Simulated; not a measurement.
# CeSi2Cr2C, r2SCAN: a self-consistent calculation at fixed positions

Program: an electronic-structure code (development build), plane waves with its own PAW datasets. The cell is strained, with displaced atoms. It was generated, and needn't be a real material.

## Input

Lengths are in Å, energies in eV and positions fractional. Keys for the starting density, mixing and convergence are left out.

```yaml
crystal:
  lattice:
    - [3.867116, -0.027152, -0.058658]
    - [-0.027152, 4.091651, 0.109752]
    - [-0.077261, 0.144558, 5.230452]
  atoms:
    - { symbol: Ce, position: [0.066745, 0.030948, 0.976046] }
    - { symbol: Si, position: [0.516784, 0.518104, 0.20157] }
    - { symbol: Si, position: [0.539532, 0.5159, 0.77213] }
    - { symbol: Cr, position: [0.942959, 0.439951, 0.554376] }
    - { symbol: Cr, position: [0.449032, 0.988782, 0.552544] }
    - { symbol: C, position: [0.970964, 0.030243, 0.495142] }
kpoints:
  mp_grid: { grid: [5, 5, 4], shift: [0.5, 0.5, 0.5] }
magnetization:
  spin_polarized: true
scf:
  occupations: { method: fermi_dirac }
hamiltonian:
  pseudopotentials: { kind: paw }
  xc: r2scan
basis:
  ecutwfc: 500
```

## Result

- Free energy: -14884.0966 eV per cell, -2480.6828 eV per atom (its zero depends on the PAW datasets)
- Energy extrapolated to zero smearing: -14884.0187 eV per cell
- Valence electrons: 52
- k-points at the start of the run: 50
- Spin: collinear
- Total spin moment of the cell: about 1.6 μB

Electrons near each atom are the smooth valence density's integral over a sphere (radii in Å: Ce 1.40, Si 1.40, Cr 1.40, C 1.06). The spheres may overlap, only waves up to 11 Å⁻¹ are summed, and the values aren't ionic charges. The spin moments are the program's own, from other spheres that don't overlap.

| Atom | Electrons | Spin moment, μB |
|---|---|---|
| Ce 1 | 9.56 | 0.00 |
| Si 2 | 3.57 | -0.02 |
| Si 3 | 4.47 | -0.02 |
| Cr 4 | 14.58 | 0.39 |
| Cr 5 | 14.23 | 1.00 |
| C 6 | 4.14 | -0.10 |

Long-wave Fourier components of the smooth valence density, as its integral over the cell times exp(-iG·r), in electrons:

| h k l | d, Å | Re | Im |
|---|---|---|---|
| 0 0 1 | 5.223 | -16.6 | 9.35 |
| 0 1 0 | 4.087 | 6.39 | -4.84 |
| 1 0 0 | 3.866 | 4.97 | -1.06 |
| 0 1 1 | 3.307 | 2.50 | 3.13 |
| 1 0 -1 | 3.152 | 1.63 | -3.35 |
| 0 1 -1 | 3.137 | -0.05 | 1.69 |
| 1 0 1 | 3.064 | 1.42 | -2.05 |
| 1 -1 0 | 2.826 | -10.0 | -2.28 |
| 1 1 0 | 2.791 | -7.79 | -12.4 |
| 0 0 2 | 2.611 | 17.2 | -9.72 |
| 1 -1 -1 | 2.549 | 16.2 | 5.35 |
| 1 1 1 | 2.478 | 16.8 | 2.33 |
| 1 1 -1 | 2.446 | 10.0 | 10.5 |
| 1 -1 1 | 2.426 | 16.8 | -4.35 |

This state isn't known to be the ground state. An open f shell has many self-consistent states, and a run often ends in a higher one.
